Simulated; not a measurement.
# Cs2InCoF6, r2SCAN0: a self-consistent calculation at fixed positions

Program: an electronic-structure code (development build), plane waves with its own PAW datasets. The cell is a known structure type with other elements put in, at an estimated volume. It was generated, and needn't be a real material.

## Input

Lengths are in Å, energies in eV and positions fractional. Keys for the starting density, mixing and convergence are left out.

```yaml
crystal:
  lattice:
    - [0.0, 4.341526, 4.341526]
    - [4.341526, 0.0, 4.341526]
    - [4.341526, 4.341526, 0.0]
  atoms:
    - { symbol: Cs, position: [0.25, 0.25, 0.25] }
    - { symbol: Cs, position: [0.75, 0.75, 0.75] }
    - { symbol: In, position: [0.0, 0.0, 0.0] }
    - { symbol: Co, position: [0.5, 0.5, 0.5] }
    - { symbol: F, position: [0.771, 0.229, 0.229] }
    - { symbol: F, position: [0.229, 0.771, 0.229] }
    - { symbol: F, position: [0.229, 0.771, 0.771] }
    - { symbol: F, position: [0.771, 0.229, 0.771] }
    - { symbol: F, position: [0.229, 0.229, 0.771] }
    - { symbol: F, position: [0.771, 0.771, 0.229] }
kpoints:
  mp_grid: { grid: [2, 2, 2], shift: [0, 0, 0] }
magnetization:
  spin_polarized: false
scf:
  occupations: { method: fermi_dirac }
hamiltonian:
  pseudopotentials: { kind: paw }
  xc: r2scan0
basis:
  ecutwfc: 500
```

## Result

The hybrid ran on the mesh above. Its free energy and density were then corrected to a 4×4×4 mesh, by adding the change that an r2SCAN run showed between the two meshes.

- Free energy: -26973.1847 eV per cell, -2697.3185 eV per atom (its zero depends on the PAW datasets)
- Valence electrons: 90
- k-points at the start of the run: 3
- Spin: not polarised

Electrons near each atom are the smooth valence density's integral over a sphere (radii in Å: Cs 1.40, In 1.40, Co 1.39, F 0.96). The spheres may overlap, only waves up to 11 Å⁻¹ are summed, and the values aren't ionic charges.

| Atom | Electrons |
|---|---|
| Cs 1 | 6.73 |
| Cs 2 | 6.73 |
| In 3 | 12.20 |
| Co 4 | 15.92 |
| F 5 | 6.79 |
| F 6 | 6.79 |
| F 7 | 6.79 |
| F 8 | 6.79 |
| F 9 | 6.79 |
| F 10 | 6.79 |

Long-wave Fourier components of the smooth valence density, as its integral over the cell times exp(-iG·r), in electrons:

| h k l | d, Å | Re | Im |
|---|---|---|---|
| 0 0 1 | 5.013 | 0.29 | 0.00 |
| 0 1 0 | 5.013 | 0.29 | 0.00 |
| 1 0 0 | 5.013 | 0.29 | 0.00 |
| 1 1 1 | 5.013 | 0.29 | 0.00 |
| 0 1 1 | 4.341 | 26.8 | 0.00 |
| 1 0 1 | 4.341 | 26.8 | 0.00 |
| 1 1 0 | 4.341 | 26.8 | 0.00 |
| 0 1 -1 | 3.070 | 16.2 | 0.00 |
| 1 0 -1 | 3.070 | 16.2 | 0.00 |
| 1 1 2 | 3.070 | 16.2 | 0.00 |
| 1 2 1 | 3.070 | 16.2 | 0.00 |
| 1 -1 0 | 3.070 | 16.2 | 0.00 |
| 2 1 1 | 3.070 | 16.2 | 0.00 |
| 0 1 2 | 2.618 | -6.38 | 0.00 |

This state isn't known to be the ground state.
